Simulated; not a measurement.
# Li4Ge2Zn2, r2SCAN: a self-consistent calculation at fixed positions

Program: an electronic-structure code (development build), plane waves with its own PAW datasets. The cell is disordered. It was generated, and needn't be a real material.

## Input

Lengths are in Å, energies in eV and positions fractional. Keys for the starting density, mixing and convergence are left out.

```yaml
crystal:
  lattice:
    - [4.331845, 0.744114, 0.730314]
    - [-0.483996, 5.365246, -0.687409]
    - [0.462981, -0.752429, 5.656248]
  atoms:
    - { symbol: Li, position: [0.739954, 0.860431, 0.168649] }
    - { symbol: Li, position: [0.908891, 0.18401, 0.760366] }
    - { symbol: Li, position: [0.306945, 0.043847, 0.001175] }
    - { symbol: Li, position: [0.341776, 0.800296, 0.552302] }
    - { symbol: Ge, position: [0.879168, 0.554106, 0.502841] }
    - { symbol: Ge, position: [0.493078, 0.23947, 0.527677] }
    - { symbol: Zn, position: [0.536763, 0.434613, 0.171448] }
    - { symbol: Zn, position: [0.220663, 0.574192, 0.903045] }
kpoints:
  mp_grid: { grid: [4, 4, 4], shift: [0.0, 0.0, 0.0] }
magnetization:
  spin_polarized: false
scf:
  occupations: { method: fermi_dirac }
  lower_state_search: "off"
hamiltonian:
  pseudopotentials: { kind: paw }
  xc: r2scan
basis:
  ecutwfc: 500
```

## Result

- Free energy: -16077.3745 eV per cell, -2009.6718 eV per atom (its zero depends on the PAW datasets)
- Energy extrapolated to zero smearing: -16077.3362 eV per cell
- Valence electrons: 64
- k-points at the start of the run: 36
- Spin: not polarised

Electrons near each atom are the smooth valence density's integral over a sphere (radii in Å: Li 1.40, Ge 1.40, Zn 1.40). The spheres may overlap, only waves up to 11 Å⁻¹ are summed, and the values aren't ionic charges.

| Atom | Electrons |
|---|---|
| Li 1 | 2.81 |
| Li 2 | 2.80 |
| Li 3 | 2.73 |
| Li 4 | 3.03 |
| Ge 5 | 12.83 |
| Ge 6 | 13.11 |
| Zn 7 | 11.39 |
| Zn 8 | 11.29 |

Long-wave Fourier components of the smooth valence density, as the integral over the cell of the density times exp(-iG·r), in electrons:

| h k l | d, Å | Re | Im |
|---|---|---|---|
| 0 0 1 | 5.360 | -9.14 | 0.15 |
| 0 1 0 | 5.202 | -24.0 | -6.21 |
| 0 1 -1 | 4.405 | 1.95 | 4.66 |
| 1 0 0 | 4.315 | -11.3 | -0.61 |
| 1 0 1 | 3.848 | 8.80 | -3.98 |
| 1 1 0 | 3.540 | 0.89 | 13.6 |
| 0 1 1 | 3.297 | -0.78 | 9.02 |
| 1 -1 1 | 3.242 | -1.59 | 8.97 |
| 1 -1 0 | 3.138 | -4.03 | -15.3 |
| 1 0 -1 | 3.022 | -7.26 | -19.4 |
| 1 1 1 | 2.964 | 10.4 | -0.92 |
| 1 1 -1 | 2.944 | 15.4 | 5.19 |
| 0 1 -2 | 2.714 | 1.07 | 0.87 |
| 0 0 2 | 2.680 | 16.4 | -4.87 |

This state isn't known to be the ground state.
